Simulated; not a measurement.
# AgPr, PBE: a self-consistent calculation at fixed positions

Program: an electronic-structure code (development build), plane waves with its own PAW datasets. The cell is a known structure type with other elements put in, then strained and with its atoms displaced. It was generated, and needn't be a real material.

## Input

Lengths are in Å, energies in eV and positions fractional. Keys for the starting density, mixing and convergence are left out.

```yaml
crystal:
  lattice:
    - [3.674778, -0.046329, 0.065992]
    - [-0.046329, 3.661669, -0.035617]
    - [0.065992, -0.035617, 3.703512]
  atoms:
    - { symbol: Ag, position: [0.047503, 0.994867, 0.077027] }
    - { symbol: Pr, position: [0.5174, 0.391494, 0.437785] }
kpoints:
  mp_grid: { grid: [5, 5, 5], shift: [0.5, 0.0, 0.0] }
magnetization:
  spin_polarized: false
scf:
  occupations: { method: fermi_dirac }
  lower_state_search: "off"
hamiltonian:
  pseudopotentials: { kind: paw }
  xc: pbe
basis:
  ecutwfc: 420
```

## Result

- Free energy: -14524.1934 eV per cell, -7262.0967 eV per atom (its zero depends on the PAW datasets)
- Energy extrapolated to zero smearing: -14523.9753 eV per cell
- Valence electrons: 32
- k-points at the start of the run: 63
- Spin: not polarised

Electrons near each atom are the smooth valence density's integral over a sphere (radii in Å: Ag 1.40, Pr 1.40). The spheres may overlap, only waves up to 11 Å⁻¹ are summed, and the values aren't ionic charges.

| Atom | Electrons |
|---|---|
| Ag 1 | 18.25 |
| Pr 2 | 10.54 |

Long-wave Fourier components of the smooth valence density, as its integral over the cell times exp(-iG·r), in electrons:

| h k l | d, Å | Re | Im |
|---|---|---|---|
| 0 0 1 | 3.701 | 6.07 | -9.48 |
| 1 0 0 | 3.672 | 6.60 | -3.44 |
| 0 1 0 | 3.660 | 8.79 | -4.06 |
| 1 0 1 | 2.654 | 12.5 | -6.75 |
| 0 1 -1 | 2.627 | 14.2 | 6.86 |
| 1 -1 0 | 2.625 | 13.8 | -6.88 |
| 0 1 1 | 2.579 | 12.0 | -1.04 |
| 1 0 -1 | 2.562 | 14.6 | -0.05 |
| 1 1 0 | 2.561 | 14.2 | -0.55 |
| 1 -1 1 | 2.181 | 3.41 | -5.49 |
| 1 1 1 | 2.118 | 4.79 | -8.51 |
| 1 -1 -1 | 2.103 | 7.61 | 4.06 |
| 1 1 -1 | 2.095 | 5.76 | 1.38 |
| 0 0 2 | 1.851 | 5.42 | -4.81 |

This state isn't known to be the ground state.
